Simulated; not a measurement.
# Mn2Ti2O6, PBE +U: a self-consistent calculation at fixed positions

Program: an electronic-structure code (development build), plane waves with its own PAW datasets. The cell is strained, with displaced atoms. It was generated, and needn't be a real material.

## Input

Lengths are in Å, energies in eV and positions fractional. Keys for the starting density, mixing and convergence are left out.

```yaml
crystal:
  lattice:
    - [2.589061, 4.481716, 0.029044]
    - [-2.487103, 4.422851, 0.068027]
    - [-2.555291, 1.50383, 4.471433]
  atoms:
    - { symbol: Mn, position: [0.254983, 0.437293, 0.818883], spin: 4.5 }
    - { symbol: Mn, position: [0.737586, 0.452566, 0.29475], spin: -4.5 }
    - { symbol: Ti, position: [0.954277, 0.037218, 0.992493], spin: 1.0 }
    - { symbol: Ti, position: [0.507759, 0.992629, 0.476722], spin: -1.0 }
    - { symbol: O, position: [0.15864, 0.152257, 0.212782] }
    - { symbol: O, position: [0.735417, 0.917747, 0.198179] }
    - { symbol: O, position: [0.330324, 0.543029, 0.198895] }
    - { symbol: O, position: [0.186765, 0.182994, 0.682152] }
    - { symbol: O, position: [0.851644, 0.915141, 0.731164] }
    - { symbol: O, position: [0.608348, 0.510149, 0.698942] }
kpoints:
  mp_grid: { grid: [4, 5, 4], shift: [0.0, 0.5, 0.0] }
magnetization:
  spin_polarized: true
scf:
  occupations: { method: fermi_dirac }
hamiltonian:
  pseudopotentials: { kind: paw }
  xc: pbe
  hubbard:
    projectors: all-electron-ortho-atomic
    sites:
      - { species: Mn, l: d, u_eff: 1.24 }
      - { species: Ti, l: d, u_eff: 5.99 }
basis:
  ecutwfc: 420
```

## Result

- Free energy: -16197.6191 eV per cell, -1619.7619 eV per atom (its zero depends on the PAW datasets)
- Energy extrapolated to zero smearing: -16197.6187 eV per cell
- Valence electrons: 90
- k-points at the start of the run: 42
- Spin: collinear
- Total spin moment of the cell: about 0.0 μB

Electrons near each atom are the smooth valence density's integral over a sphere (radii in Å: Mn 1.40, Ti 1.40, O 0.95). The spheres may overlap, only waves up to 11 Å⁻¹ are summed, and the values aren't ionic charges. The spin moments are the program's own, from other spheres that don't overlap.

| Atom | Electrons | Spin moment, μB |
|---|---|---|
| Mn 1 | 14.58 | 3.77 |
| Mn 2 | 14.36 | -3.79 |
| Ti 3 | 12.54 | -0.01 |
| Ti 4 | 11.96 | 0.06 |
| O 5 | 5.84 | 0.00 |
| O 6 | 5.92 | 0.00 |
| O 7 | 5.82 | -0.02 |
| O 8 | 5.76 | 0.01 |
| O 9 | 5.79 | -0.01 |
| O 10 | 5.87 | -0.01 |

Long-wave Fourier components of the smooth valence density, as its integral over the cell times exp(-iG·r), in electrons:

| h k l | d, Å | Re | Im |
|---|---|---|---|
| 0 0 1 | 4.435 | 1.94 | -1.55 |
| 1 0 0 | 4.220 | -0.73 | 1.64 |
| 1 1 0 | 4.193 | -0.31 | 1.58 |
| 0 1 1 | 4.178 | 1.18 | -2.34 |
| 1 1 1 | 3.738 | -2.29 | 7.22 |
| 1 0 -1 | 3.705 | 0.77 | -9.65 |
| 0 1 0 | 3.609 | -1.74 | -11.2 |
| 0 1 2 | 2.677 | 25.4 | -5.44 |
| 1 0 1 | 2.661 | 25.0 | -2.84 |
| 1 1 -1 | 2.636 | 23.2 | 12.8 |
| 2 1 0 | 2.588 | 16.1 | 9.91 |
| 1 -1 -1 | 2.537 | 20.9 | 0.85 |
| 1 2 1 | 2.536 | 20.3 | 7.49 |
| 1 1 2 | 2.306 | -3.17 | -0.56 |

This state isn't known to be the ground state.
